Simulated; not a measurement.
# Pd6Tb2, PBE: a self-consistent calculation at fixed positions

Program: an electronic-structure code (development build), plane waves with its own PAW datasets. The cell is a slab in vacuum. It was generated, and needn't be a real material.

## Input

Lengths are in Å, energies in eV and positions fractional. Keys for the starting density, mixing and convergence are left out.

```yaml
crystal:
  lattice:
    - [4.041404, 0.0, 0.0]
    - [0.264589, -5.5897, 0.0]
    - [0.0, 0.0, 16.652497]
  atoms:
    - { symbol: Pd, position: [0.522249, 0.361804, 0.130643] }
    - { symbol: Pd, position: [0.539495, 0.829334, 0.293912] }
    - { symbol: Pd, position: [0.032755, 0.615393, 0.044206] }
    - { symbol: Pd, position: [0.946593, 0.147234, 0.21145] }
    - { symbol: Pd, position: [0.560964, 0.852518, 0.125208] }
    - { symbol: Pd, position: [0.459842, 0.399393, 0.296524] }
    - { symbol: Tb, position: [0.944574, 0.117764, 0.046415] }
    - { symbol: Tb, position: [0.997376, 0.596206, 0.197896] }
kpoints:
  mp_grid: { grid: [5, 3, 1], shift: [0.5, 0.0, 0.0] }
magnetization:
  spin_polarized: false
scf:
  occupations: { method: fermi_dirac }
  lower_state_search: "off"
hamiltonian:
  pseudopotentials: { kind: paw }
  xc: pbe
basis:
  ecutwfc: 420
```

## Result

- Free energy: -61713.6737 eV per cell, -7714.2092 eV per atom (its zero depends on the PAW datasets)
- Energy extrapolated to zero smearing: -61712.8058 eV per cell
- Valence electrons: 146
- k-points at the start of the run: 8
- Spin: not polarised

Electrons near each atom are the smooth valence density's integral over a sphere (radii in Å: Pd 1.40, Tb 1.40). The spheres may overlap, only waves up to 11 Å⁻¹ are summed, and the values aren't ionic charges.

| Atom | Electrons |
|---|---|
| Pd 1 | 17.65 |
| Pd 2 | 17.24 |
| Pd 3 | 17.37 |
| Pd 4 | 17.47 |
| Pd 5 | 17.53 |
| Pd 6 | 17.30 |
| Tb 7 | 17.12 |
| Tb 8 | 17.40 |

Long-wave Fourier components of the smooth valence density, as its integral over the cell times exp(-iG·r), in electrons:

| h k l | d, Å | Re | Im |
|---|---|---|---|
| 0 0 1 | 16.652 | 59.7 | -105 |
| 0 0 2 | 8.326 | -29.7 | -52.9 |
| 0 1 0 | 5.590 | -9.74 | 1.43 |
| 0 0 3 | 5.551 | -2.75 | -3.67 |
| 0 1 1 | 5.299 | -0.13 | 8.00 |
| 0 1 -1 | 5.299 | -1.43 | -9.26 |
| 0 1 2 | 4.641 | 3.97 | 1.58 |
| 0 1 -2 | 4.641 | 8.41 | -0.07 |
| 0 0 4 | 4.163 | 7.40 | -24.2 |
| 1 0 0 | 4.037 | 0.13 | 14.0 |
| 0 1 3 | 3.939 | 2.39 | 0.77 |
| 0 1 -3 | 3.939 | -0.75 | 7.45 |
| 1 0 1 | 3.923 | 32.3 | 19.5 |
| 1 0 -1 | 3.923 | 11.7 | -3.47 |

This state isn't known to be the ground state.
